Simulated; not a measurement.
# Au2Li4Sb2, PBE: a self-consistent calculation at fixed positions

Program: an electronic-structure code (development build), plane waves with its own PAW datasets. The cell is strained, with displaced atoms. It was generated, and needn't be a real material.

## Input

Lengths are in Å, energies in eV and positions fractional. Keys for the starting density, mixing and convergence are left out.

```yaml
crystal:
  lattice:
    - [-6.560829, 3.703058, 3.433057]
    - [3.173739, -0.025072, 3.244777]
    - [3.083222, 3.243228, 0.065445]
  atoms:
    - { symbol: Au, position: [0.347472, 0.118122, 0.156379] }
    - { symbol: Au, position: [0.87594, 0.599938, 0.652914] }
    - { symbol: Li, position: [0.266402, 0.790155, 0.723807] }
    - { symbol: Li, position: [0.771023, 0.281101, 0.215347] }
    - { symbol: Sb, position: [0.02529, 0.01697, 0.9491] }
    - { symbol: Sb, position: [0.492055, 0.52012, 0.471241] }
    - { symbol: Li, position: [0.130165, 0.37776, 0.373516] }
    - { symbol: Li, position: [0.620143, 0.879958, 0.863648] }
kpoints:
  mp_grid: { grid: [3, 5, 5], shift: [0.0, 0.5, 0.0] }
magnetization:
  spin_polarized: false
scf:
  occupations: { method: fermi_dirac }
  lower_state_search: "off"
hamiltonian:
  pseudopotentials: { kind: paw }
  xc: pbe
basis:
  ecutwfc: 420
```

## Result

- Free energy: -40089.9434 eV per cell, -5011.2429 eV per atom (its zero depends on the PAW datasets)
- Energy extrapolated to zero smearing: -40089.9303 eV per cell
- Valence electrons: 80
- k-points at the start of the run: 38
- Spin: not polarised

Electrons near each atom are the smooth valence density's integral over a sphere (radii in Å: Au 1.40, Li 1.40, Sb 1.40). The spheres may overlap, only waves up to 11 Å⁻¹ are summed, and the values aren't ionic charges.

| Atom | Electrons |
|---|---|
| Au 1 | 17.97 |
| Au 2 | 17.87 |
| Li 3 | 2.89 |
| Li 4 | 2.73 |
| Sb 5 | 13.26 |
| Sb 6 | 13.18 |
| Li 7 | 2.86 |
| Li 8 | 2.67 |

Long-wave Fourier components of the smooth valence density, as the integral over the cell of the density times exp(-iG·r), in electrons:

| h k l | d, Å | Re | Im |
|---|---|---|---|
| 1 0 0 | 7.950 | 2.23 | -5.02 |
| 2 0 0 | 3.975 | 12.2 | 22.2 |
| 0 1 0 | 3.895 | -0.88 | -1.08 |
| 0 0 1 | 3.884 | -0.65 | 1.39 |
| 1 -1 -1 | 3.810 | 1.45 | -0.15 |
| 1 -1 0 | 3.780 | 16.2 | -22.5 |
| 0 1 1 | 3.737 | 14.1 | -20.4 |
| 1 0 -1 | 3.645 | 22.7 | -26.7 |
| 1 0 1 | 3.353 | -6.41 | 6.59 |
| 1 1 0 | 3.271 | -6.27 | -9.16 |
| 2 -1 -1 | 3.198 | -5.86 | -11.1 |
| 2 -1 0 | 3.075 | -3.68 | -8.33 |
| 1 1 1 | 3.072 | 0.00 | -0.93 |
| 2 0 -1 | 2.937 | -3.58 | -8.38 |

This state isn't known to be the ground state.
